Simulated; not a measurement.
# Mn2Cr2F8, PBE +U: a self-consistent calculation at fixed positions

Program: an electronic-structure code (development build), plane waves with its own PAW datasets. The cell is a known structure type with other elements put in, at an estimated volume. It was generated, and needn't be a real material.

## Input

Lengths are in Å, energies in eV and positions fractional. Keys for the starting density, mixing and convergence are left out.

```yaml
crystal:
  lattice:
    - [2.997658, 4.536921, 0.0]
    - [2.997658, -4.536921, 0.0]
    - [0.0, 0.0, -6.997142]
  atoms:
    - { symbol: Mn, position: [0.0, 0.0, 0.0], spin: 4.5 }
    - { symbol: Mn, position: [0.0, 0.0, 0.5], spin: 4.5 }
    - { symbol: Cr, position: [0.36038, 0.63962, 0.75], spin: 3.0 }
    - { symbol: Cr, position: [0.63962, 0.36038, 0.25], spin: 3.0 }
    - { symbol: F, position: [0.2474, 0.7526, 0.9586] }
    - { symbol: F, position: [0.7526, 0.2474, 0.4586] }
    - { symbol: F, position: [0.7526, 0.2474, 0.0414] }
    - { symbol: F, position: [0.2474, 0.7526, 0.5414] }
    - { symbol: F, position: [0.7188, 0.7738, 0.75] }
    - { symbol: F, position: [0.2812, 0.2262, 0.25] }
    - { symbol: F, position: [0.7738, 0.7188, 0.25] }
    - { symbol: F, position: [0.2262, 0.2812, 0.75] }
kpoints:
  mp_grid: { grid: [4, 4, 3], shift: [0.0, 0.0, 0.5] }
magnetization:
  spin_polarized: true
scf:
  occupations: { method: fermi_dirac, width: 0.0597 }
hamiltonian:
  pseudopotentials: { kind: paw }
  xc: pbe
  hubbard:
    sites:
      - { species: Cr, l: d, u_eff: 4.54 }
      - { species: Mn, l: d, u_eff: 6.4 }
    projectors: all-electron-ortho-atomic
basis:
  ecutwfc: 420
```

## Result

- Free energy: -21014.4486 eV per cell, -1751.2040 eV per atom (its zero depends on the PAW datasets)
- Energy extrapolated to zero smearing: -21014.4450 eV per cell
- Valence electrons: 114
- k-points at the start of the run: 26 (the crystal's symmetry wasn't imposed)
- Spin: collinear
- Total spin moment of the cell: about 18.0 μB

Electrons near each atom are the smooth valence density's integral over a sphere (radii in Å: Mn 1.40, Cr 1.40, F 0.96). The spheres may overlap, only waves up to 11 Å⁻¹ are summed, and the values aren't ionic charges. The spin moments are the program's own, from other spheres that don't overlap.

| Atom | Electrons | Spin moment, μB |
|---|---|---|
| Mn 1 | 13.54 | 4.44 |
| Mn 2 | 13.54 | 4.44 |
| Cr 3 | 14.93 | 2.75 |
| Cr 4 | 14.93 | 2.75 |
| F 5 | 6.77 | 0.03 |
| F 6 | 6.77 | 0.03 |
| F 7 | 6.78 | 0.04 |
| F 8 | 6.78 | 0.04 |
| F 9 | 6.78 | 0.05 |
| F 10 | 6.78 | 0.05 |
| F 11 | 6.78 | 0.05 |
| F 12 | 6.78 | 0.05 |

Long-wave Fourier components of the smooth valence density, as its integral over the cell times exp(-iG·r), in electrons:

| h k l | d, Å | Re | Im |
|---|---|---|---|
| 0 1 0 | 5.002 | 10.0 | 0.00 |
| 1 0 0 | 5.002 | 10.0 | 0.00 |
| 1 -1 0 | 4.537 | 18.3 | 0.00 |
| 0 1 1 | 4.069 | -23.2 | 0.00 |
| 0 1 -1 | 4.069 | 23.2 | 0.00 |
| 1 0 1 | 4.069 | 23.2 | 0.00 |
| 1 0 -1 | 4.069 | -23.2 | 0.00 |
| 1 -1 1 | 3.807 | -28.7 | 0.08 |
| 1 -1 -1 | 3.807 | 28.7 | 0.08 |
| 0 0 2 | 3.499 | -1.53 | 0.12 |
| 1 1 0 | 2.998 | 39.1 | 0.00 |
| 0 1 2 | 2.867 | 32.5 | -0.12 |
| 0 1 -2 | 2.867 | 32.5 | 0.12 |
| 1 0 2 | 2.867 | 32.5 | -0.12 |

This state isn't known to be the ground state.
